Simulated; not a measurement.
# NEr3In, PBEsol: a self-consistent calculation at fixed positions

Program: an electronic-structure code (development build), plane waves with its own PAW datasets. The cell is strained, with displaced atoms. It was generated, and needn't be a real material.

## Input

Lengths are in Å, energies in eV and positions fractional. Keys for the starting density, mixing and convergence are left out.

```yaml
crystal:
  lattice:
    - [4.625184, -0.047319, -0.003529]
    - [-0.047319, 4.671804, -0.015748]
    - [-0.003529, -0.015748, 4.954416]
  atoms:
    - { symbol: "N", position: [0.496184, 0.481731, 0.524851] }
    - { symbol: Er, position: [0.493574, 0.50518, 0.991886] }
    - { symbol: Er, position: [0.014573, 0.504354, 0.492653] }
    - { symbol: Er, position: [0.507691, 0.993121, 0.529589] }
    - { symbol: In, position: [0.000764, 0.040775, 0.011047] }
kpoints:
  mp_grid: { grid: [4, 4, 4], shift: [0.0, 0.0, 0.0] }
magnetization:
  spin_polarized: false
scf:
  occupations: { method: fermi_dirac, width: 0.0729 }
  lower_state_search: "off"
hamiltonian:
  pseudopotentials: { kind: paw }
  xc: pbesol
basis:
  ecutwfc: 420
```

## Result

- Free energy: -41825.5294 eV per cell, -8365.1059 eV per atom (its zero depends on the PAW datasets)
- Energy extrapolated to zero smearing: -41825.0267 eV per cell
- Valence electrons: 84
- k-points at the start of the run: 36
- Spin: not polarised

Electrons near each atom are the smooth valence density's integral over a sphere (radii in Å: N 1.02, Er 1.40, In 1.40). The spheres may overlap, only waves up to 11 Å⁻¹ are summed, and the values aren't ionic charges.

| Atom | Electrons |
|---|---|
| N 1 | 4.87 |
| Er 2 | 20.10 |
| Er 3 | 20.18 |
| Er 4 | 20.15 |
| In 5 | 11.59 |

Long-wave Fourier components of the smooth valence density, as its integral over the cell times exp(-iG·r), in electrons:

| h k l | d, Å | Re | Im |
|---|---|---|---|
| 0 0 1 | 4.954 | -12.1 | 3.48 |
| 0 1 0 | 4.671 | -12.5 | -1.25 |
| 1 0 0 | 4.625 | -12.2 | -1.67 |
| 0 1 -1 | 3.410 | -3.29 | -3.93 |
| 0 1 1 | 3.388 | -3.72 | -0.63 |
| 1 0 -1 | 3.383 | -3.51 | 5.70 |
| 1 0 1 | 3.378 | -3.83 | -5.46 |
| 1 -1 0 | 3.320 | -3.67 | 5.25 |
| 1 1 0 | 3.253 | -3.67 | 0.43 |
| 1 -1 1 | 2.763 | 44.3 | -0.26 |
| 1 -1 -1 | 2.754 | 44.4 | 2.05 |
| 1 1 -1 | 2.727 | 44.1 | -2.63 |
| 1 1 1 | 2.712 | 43.7 | -4.92 |
| 0 0 2 | 2.477 | 45.9 | -3.92 |

This state isn't known to be the ground state.
